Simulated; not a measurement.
# O6Cd2Ge2Ag, a composed functional: a self-consistent calculation at fixed positions

Program: an electronic-structure code (development build), plane waves with its own PAW datasets. The cell is a crystal's, with a point defect. It was generated, and needn't be a real material.

## Input

Lengths are in Å, energies in eV and positions fractional. Keys for the starting density, mixing and convergence are left out.

```yaml
crystal:
  lattice:
    - [2.704251, 4.708218, -0.003003]
    - [-2.670545, 4.688758, -0.054103]
    - [0.038648, -3.164506, 5.239804]
  atoms:
    - { symbol: O, position: [0.585995, 0.992142, 0.705966] }
    - { symbol: O, position: [0.171475, 0.57539, 0.730366] }
    - { symbol: O, position: [0.954216, 0.21101, 0.736924] }
    - { symbol: O, position: [0.415412, 0.063393, 0.285764] }
    - { symbol: O, position: [0.825944, 0.448541, 0.260952] }
    - { symbol: O, position: [0.067593, 0.778561, 0.29695] }
    - { symbol: Cd, position: [0.348232, 0.419261, 0.101365] }
    - { symbol: Cd, position: [0.606141, 0.659847, 0.877573] }
    - { symbol: Ge, position: [0.130717, 0.170896, 0.453374] }
    - { symbol: Ge, position: [0.872744, 0.822136, 0.535515] }
    - { symbol: Ag, position: [0.946184, 0.964277, 0.983842] }
kpoints:
  mp_grid: { grid: [4, 4, 4], shift: [0.5, 0.5, 0.5] }
magnetization:
  spin_polarized: false
scf:
  occupations: { method: fermi_dirac, width: 0.0199 }
  lower_state_search: "off"
hamiltonian:
  pseudopotentials: { kind: paw }
  xc: { exchange: b88, correlation: none }
total_charge: -1
basis:
  ecutwfc: 420
```

## Result

- Free energy: -35813.3675 eV per cell, -3255.7607 eV per atom (its zero depends on the PAW datasets)
- Energy extrapolated to zero smearing: -35813.3664 eV per cell
- Valence electrons: 124
- k-points at the start of the run: 32
- Spin: not polarised

Electrons near each atom are the smooth valence density's integral over a sphere (radii in Å: O 0.95, Cd 1.40, Ge 1.40, Ag 1.40). The spheres may overlap, only waves up to 11 Å⁻¹ are summed, and the values aren't ionic charges.

| Atom | Electrons |
|---|---|
| O 1 | 5.80 |
| O 2 | 5.81 |
| O 3 | 5.66 |
| O 4 | 5.65 |
| O 5 | 5.74 |
| O 6 | 5.78 |
| Cd 7 | 18.87 |
| Cd 8 | 18.75 |
| Ge 9 | 13.59 |
| Ge 10 | 14.04 |
| Ag 11 | 18.78 |

Long-wave Fourier components of the smooth valence density, as its integral over the cell times exp(-iG·r), in electrons:

| h k l | d, Å | Re | Im |
|---|---|---|---|
| 0 0 1 | 5.220 | 13.6 | 2.66 |
| 1 1 -1 | 4.515 | 12.2 | 7.35 |
| 1 0 0 | 4.497 | 13.7 | 1.16 |
| 0 1 0 | 4.430 | 5.27 | 8.42 |
| 0 1 -1 | 4.038 | 1.15 | 1.21 |
| 1 1 0 | 4.007 | 0.49 | 9.35 |
| 1 0 -1 | 3.998 | 1.70 | 3.87 |
| 1 1 -2 | 3.026 | -25.0 | 10.0 |
| 1 0 1 | 3.018 | -30.6 | 0.53 |
| 0 1 1 | 2.962 | -25.4 | 8.32 |
| 2 1 -1 | 2.715 | 41.2 | 8.32 |
| 1 2 -1 | 2.697 | 39.8 | -2.94 |
| 1 -1 0 | 2.687 | 38.1 | 8.79 |
| 0 1 -2 | 2.625 | 23.7 | -3.54 |

This state isn't known to be the ground state.
